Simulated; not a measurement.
# BiRb2NaF5, a composed functional: a self-consistent calculation at fixed positions

Program: an electronic-structure code (development build), plane waves with its own PAW datasets. The cell is a crystal's, with a point defect. It was generated, and needn't be a real material.

## Input

Lengths are in Å, energies in eV and positions fractional. Keys for the starting density, mixing and convergence are left out.

```yaml
crystal:
  lattice:
    - [0.001546, 4.370292, 4.485251]
    - [4.458949, -0.02728, 4.514077]
    - [4.444197, 4.384366, -0.012528]
  atoms:
    - { symbol: Bi, position: [0.984115, 0.048789, 0.987032] }
    - { symbol: Rb, position: [0.227572, 0.243224, 0.244809] }
    - { symbol: Rb, position: [0.749501, 0.771663, 0.735115] }
    - { symbol: Na, position: [0.52496, 0.455088, 0.513986] }
    - { symbol: F, position: [0.774675, 0.260796, 0.209802] }
    - { symbol: F, position: [0.257546, 0.762607, 0.232421] }
    - { symbol: F, position: [0.204975, 0.789214, 0.773919] }
    - { symbol: F, position: [0.242471, 0.215784, 0.791372] }
    - { symbol: F, position: [0.759549, 0.797027, 0.228098] }
kpoints:
  mp_grid: { grid: [2, 2, 2], shift: [0, 0, 0] }
magnetization:
  spin_polarized: false
scf:
  occupations: { method: cold, width: 0.1427 }
hamiltonian:
  pseudopotentials: { kind: paw }
  xc: { exchange: pbe, correlation: pbe, exx: { coeff: 0.366 } }
basis:
  ecutwfc: 420
```

## Result

The hybrid ran on the mesh above. Its free energy and density were then corrected to a 4×4×4 mesh, by adding the change that a PBE run showed between the two meshes.

- Free energy: -24471.4789 eV per cell, -2719.0532 eV per atom (its zero depends on the PAW datasets)
- Valence electrons: 77
- k-points at the start of the run: 8
- Spin: not polarised

Electrons near each atom are the smooth valence density's integral over a sphere (radii in Å: Bi 1.40, Rb 1.40, Na 1.40, F 0.96). The spheres may overlap, only waves up to 11 Å⁻¹ are summed, and the values aren't ionic charges.

| Atom | Electrons |
|---|---|
| Bi 1 | 13.23 |
| Rb 2 | 7.46 |
| Rb 3 | 7.46 |
| Na 4 | 8.27 |
| F 5 | 6.86 |
| F 6 | 6.73 |
| F 7 | 6.78 |
| F 8 | 6.85 |
| F 9 | 6.77 |

Long-wave Fourier components of the smooth valence density, as its integral over the cell times exp(-iG·r), in electrons:

| h k l | d, Å | Re | Im |
|---|---|---|---|
| 0 1 0 | 5.164 | 9.62 | 0.65 |
| 0 0 1 | 5.141 | 9.20 | -4.92 |
| 1 1 1 | 5.122 | 4.17 | -8.39 |
| 1 0 0 | 5.120 | 7.84 | -3.87 |
| 1 1 0 | 4.506 | 13.0 | -3.00 |
| 0 1 1 | 4.451 | 12.9 | -0.90 |
| 1 0 1 | 4.391 | 24.6 | -1.21 |
| 1 2 1 | 3.172 | 6.87 | 2.31 |
| 1 0 -1 | 3.161 | 8.16 | -1.90 |
| 0 1 -1 | 3.159 | 17.8 | -3.18 |
| 1 -1 0 | 3.130 | 17.1 | -0.68 |
| 2 1 1 | 3.130 | 17.8 | 2.41 |
| 1 1 2 | 3.121 | 18.0 | -1.80 |
| 1 2 0 | 2.718 | -6.42 | -0.34 |

This state isn't known to be the ground state.
